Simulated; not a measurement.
# ReF6Rb2, PBE: a self-consistent calculation at fixed positions

Program: an electronic-structure code (development build), plane waves with its own PAW datasets. The cell is strained, with displaced atoms. It was generated, and needn't be a real material.

## Input

Lengths are in Å, energies in eV and positions fractional. Keys for the starting density, mixing and convergence are left out.

```yaml
crystal:
  lattice:
    - [2.958115, 5.175143, 0.007221]
    - [-3.036253, 5.220256, -0.033835]
    - [0.032322, -0.012097, 4.685518]
  atoms:
    - { symbol: Re, position: [0.029701, 0.003179, 0.006605] }
    - { symbol: F, position: [0.304818, 0.834897, 0.185169] }
    - { symbol: F, position: [0.862972, 0.313859, 0.235643] }
    - { symbol: F, position: [0.847719, 0.83562, 0.205714] }
    - { symbol: F, position: [0.168492, 0.185622, 0.814098] }
    - { symbol: F, position: [0.152649, 0.684003, 0.764937] }
    - { symbol: F, position: [0.706666, 0.147588, 0.794939] }
    - { symbol: Rb, position: [0.336861, 0.30176, 0.310357] }
    - { symbol: Rb, position: [0.675954, 0.674496, 0.730806] }
kpoints:
  mp_grid: { grid: [4, 4, 4], shift: [0.5, 0.5, 0.5] }
magnetization:
  spin_polarized: false
scf:
  occupations: { method: fermi_dirac }
  lower_state_search: "off"
hamiltonian:
  pseudopotentials: { kind: paw }
  xc: pbe
basis:
  ecutwfc: 420
```

## Result

- Free energy: -22255.9740 eV per cell, -2472.8860 eV per atom (its zero depends on the PAW datasets)
- Energy extrapolated to zero smearing: -22255.8121 eV per cell
- Valence electrons: 75
- k-points at the start of the run: 32
- Spin: not polarised

Electrons near each atom are the smooth valence density's integral over a sphere (radii in Å: Re 1.40, F 0.96, Rb 1.40). The spheres may overlap, only waves up to 11 Å⁻¹ are summed, and the values aren't ionic charges.

| Atom | Electrons |
|---|---|
| Re 1 | 14.98 |
| F 2 | 6.94 |
| F 3 | 6.74 |
| F 4 | 6.71 |
| F 5 | 6.77 |
| F 6 | 6.72 |
| F 7 | 6.74 |
| Rb 8 | 7.47 |
| Rb 9 | 7.46 |

Long-wave Fourier components of the smooth valence density, as its integral over the cell times exp(-iG·r), in electrons:

| h k l | d, Å | Re | Im |
|---|---|---|---|
| 0 1 0 | 5.226 | 14.5 | -0.69 |
| 1 1 0 | 5.197 | 11.0 | -1.84 |
| 1 0 0 | 5.159 | 16.2 | -2.40 |
| 0 0 1 | 4.685 | 17.8 | 0.05 |
| 0 1 -1 | 3.514 | 14.2 | 2.34 |
| 1 1 -1 | 3.489 | 13.3 | -2.87 |
| 1 0 1 | 3.485 | 11.6 | -3.05 |
| 1 1 1 | 3.471 | 9.43 | -4.42 |
| 0 1 1 | 3.464 | 12.9 | -0.35 |
| 1 0 -1 | 3.452 | 11.8 | -1.00 |
| 1 2 0 | 3.019 | 5.18 | 2.26 |
| 1 -1 0 | 2.997 | 6.15 | -0.59 |
| 2 1 0 | 2.980 | 5.41 | -2.12 |
| 0 2 0 | 2.613 | -14.3 | -0.74 |

This state isn't known to be the ground state.
